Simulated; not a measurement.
# Ga2MnCo, r2SCAN: a self-consistent calculation at fixed positions

Program: an electronic-structure code (development build), plane waves with its own PAW datasets. The cell is strained, with displaced atoms. It was generated, and needn't be a real material.

## Input

Lengths are in Å, energies in eV and positions fractional. Keys for the starting density, mixing and convergence are left out.

```yaml
crystal:
  lattice:
    - [0.127181, 2.983804, 2.882267]
    - [2.921861, 0.096686, 2.912762]
    - [2.964422, 3.056861, 0.054124]
  atoms:
    - { symbol: Ga, position: [0.224879, 0.271556, 0.246763] }
    - { symbol: Ga, position: [0.767377, 0.760484, 0.721107] }
    - { symbol: Mn, position: [0.506804, 0.473781, 0.48188] }
    - { symbol: Co, position: [0.054995, 0.947466, 0.991152] }
kpoints:
  mp_grid: { grid: [6, 5, 5], shift: [0.5, 0.5, 0.0] }
magnetization:
  spin_polarized: false
scf:
  occupations: { method: fermi_dirac }
  lower_state_search: "off"
hamiltonian:
  pseudopotentials: { kind: paw }
  xc: r2scan
basis:
  ecutwfc: 500
```

## Result

- Free energy: -16615.2130 eV per cell, -4153.8032 eV per atom (its zero depends on the PAW datasets)
- Energy extrapolated to zero smearing: -16615.1245 eV per cell
- Valence electrons: 58
- k-points at the start of the run: 75
- Spin: not polarised

Electrons near each atom are the smooth valence density's integral over a sphere (radii in Å: Ga 1.40, Mn 1.40, Co 1.39). The spheres may overlap, only waves up to 11 Å⁻¹ are summed, and the values aren't ionic charges.

| Atom | Electrons |
|---|---|
| Ga 1 | 12.54 |
| Ga 2 | 12.54 |
| Mn 3 | 14.87 |
| Co 4 | 17.01 |

Long-wave Fourier components of the smooth valence density, as its integral over the cell times exp(-iG·r), in electrons:

| h k l | d, Å | Re | Im |
|---|---|---|---|
| 1 1 1 | 3.462 | 2.14 | -2.14 |
| 0 0 1 | 3.376 | 0.69 | -0.69 |
| 0 1 0 | 3.315 | 0.96 | 2.57 |
| 1 0 0 | 3.266 | 3.96 | -3.97 |
| 1 0 1 | 2.968 | 4.51 | -5.18 |
| 0 1 1 | 2.875 | 3.58 | 7.52 |
| 1 1 0 | 2.869 | 4.83 | 2.42 |
| 1 1 2 | 2.127 | 31.9 | 5.51 |
| 2 1 1 | 2.070 | 31.0 | -0.79 |
| 1 2 1 | 2.061 | 30.4 | 5.48 |
| 0 1 -1 | 2.056 | 30.9 | 0.22 |
| 1 -1 0 | 2.008 | 28.3 | -5.82 |
| 1 0 -1 | 2.002 | 29.7 | -5.93 |
| 2 1 2 | 1.817 | 2.97 | -4.06 |

This state isn't known to be the ground state.
